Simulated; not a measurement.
# Ge8Li7Al8, a composed functional: a self-consistent calculation at fixed positions

Program: an electronic-structure code (development build), plane waves with its own PAW datasets. The cell is a crystal's, with a point defect. It was generated, and needn't be a real material.

## Input

Lengths are in Å, energies in eV and positions fractional. Keys for the starting density, mixing and convergence are left out.

```yaml
crystal:
  lattice:
    - [-5.92146, -0.041598, 0.061594]
    - [-3.033125, -5.80057, 2.970884]
    - [-3.011524, 5.785736, 8.904584]
  atoms:
    - { symbol: Ge, position: [0.350193, 0.901857, 0.368034] }
    - { symbol: Ge, position: [0.278065, 0.750678, 0.738781] }
    - { symbol: Ge, position: [0.893968, 0.368305, 0.872717] }
    - { symbol: Ge, position: [0.536952, 0.009835, 0.998827] }
    - { symbol: Ge, position: [0.09717, 0.660393, 0.118273] }
    - { symbol: Ge, position: [0.745321, 0.257999, 0.261001] }
    - { symbol: Ge, position: [0.972385, 0.504444, 0.492265] }
    - { symbol: Ge, position: [0.613776, 0.143815, 0.597336] }
    - { symbol: Li, position: [0.901015, 0.693548, 0.923533] }
    - { symbol: Li, position: [0.567609, 0.308328, 0.0553] }
    - { symbol: Li, position: [0.221103, 0.92247, 0.185825] }
    - { symbol: Li, position: [0.848915, 0.538899, 0.310165] }
    - { symbol: Li, position: [0.410878, 0.207867, 0.438809] }
    - { symbol: Li, position: [0.646916, 0.431542, 0.686335] }
    - { symbol: Li, position: [0.324687, 0.068329, 0.815913] }
    - { symbol: Al, position: [0.640743, 0.946021, 0.184718] }
    - { symbol: Al, position: [0.175781, 0.429252, 0.698026] }
    - { symbol: Al, position: [0.467054, 0.655587, 0.926377] }
    - { symbol: Al, position: [0.323414, 0.530962, 0.329085] }
    - { symbol: Al, position: [0.949283, 0.1651, 0.428391] }
    - { symbol: Al, position: [0.555123, 0.80018, 0.57358] }
    - { symbol: Al, position: [0.821462, 0.045231, 0.802696] }
    - { symbol: Al, position: [0.077774, 0.314467, 0.070676] }
kpoints:
  mp_grid: { grid: [4, 3, 2], shift: [0.5, 0.0, 0.5] }
magnetization:
  spin_polarized: false
scf:
  occupations: { method: fermi_dirac }
  lower_state_search: "off"
hamiltonian:
  pseudopotentials: { kind: paw }
  xc:
    exchange: { pbe: { weight: 1.0, kappa: 1.125, mu: 0.1361 } }
    correlation: pbe
basis:
  ecutwfc: 420
```

## Result

- Free energy: -39668.9345 eV per cell, -1724.7363 eV per atom (its zero depends on the PAW datasets)
- Energy extrapolated to zero smearing: -39668.8759 eV per cell
- Valence electrons: 157
- k-points at the start of the run: 12
- Spin: not polarised

Electrons near each atom are the smooth valence density's integral over a sphere (radii in Å: Ge 1.40, Li 1.40, Al 1.40). The spheres may overlap, only waves up to 11 Å⁻¹ are summed, and the values aren't ionic charges.

| Atom | Electrons |
|---|---|
| Ge 1 | 13.26 |
| Ge 2 | 13.28 |
| Ge 3 | 13.31 |
| Ge 4 | 13.36 |
| Ge 5 | 13.11 |
| Ge 6 | 13.27 |
| Ge 7 | 13.21 |
| Ge 8 | 13.18 |
| Li 9 | 3.09 |
| Li 10 | 3.01 |
| Li 11 | 3.09 |
| Li 12 | 3.07 |
| Li 13 | 3.22 |
| Li 14 | 3.09 |
| Li 15 | 2.98 |
| Al 16 | 2.31 |
| Al 17 | 2.14 |
| Al 18 | 2.12 |
| Al 19 | 2.10 |
| Al 20 | 2.45 |
| Al 21 | 2.22 |
| Al 22 | 2.04 |
| Al 23 | 2.07 |

Long-wave Fourier components of the smooth valence density, as the integral over the cell of the density times exp(-iG·r), in electrons:

| h k l | d, Å | Re | Im |
|---|---|---|---|
| 0 0 1 | 10.541 | -0.28 | -2.66 |
| 0 1 0 | 6.445 | 0.66 | -4.83 |
| 0 1 -1 | 5.786 | 2.21 | 9.23 |
| 1 1 0 | 5.301 | -2.16 | -2.29 |
| 0 0 2 | 5.271 | 1.61 | 4.37 |
| 0 1 1 | 5.250 | 1.85 | 1.94 |
| 1 0 1 | 5.240 | 4.77 | -2.44 |
| 1 1 1 | 5.213 | 1.22 | 4.91 |
| 1 0 0 | 5.103 | -2.61 | 4.00 |
| 1 1 -1 | 4.370 | -3.67 | 5.18 |
| 1 0 2 | 4.367 | -1.31 | 12.8 |
| 0 1 -2 | 4.317 | -3.95 | -4.39 |
| 1 1 2 | 4.225 | -1.64 | 6.15 |
| 1 0 -1 | 4.138 | 2.58 | 4.60 |

This state isn't known to be the ground state.
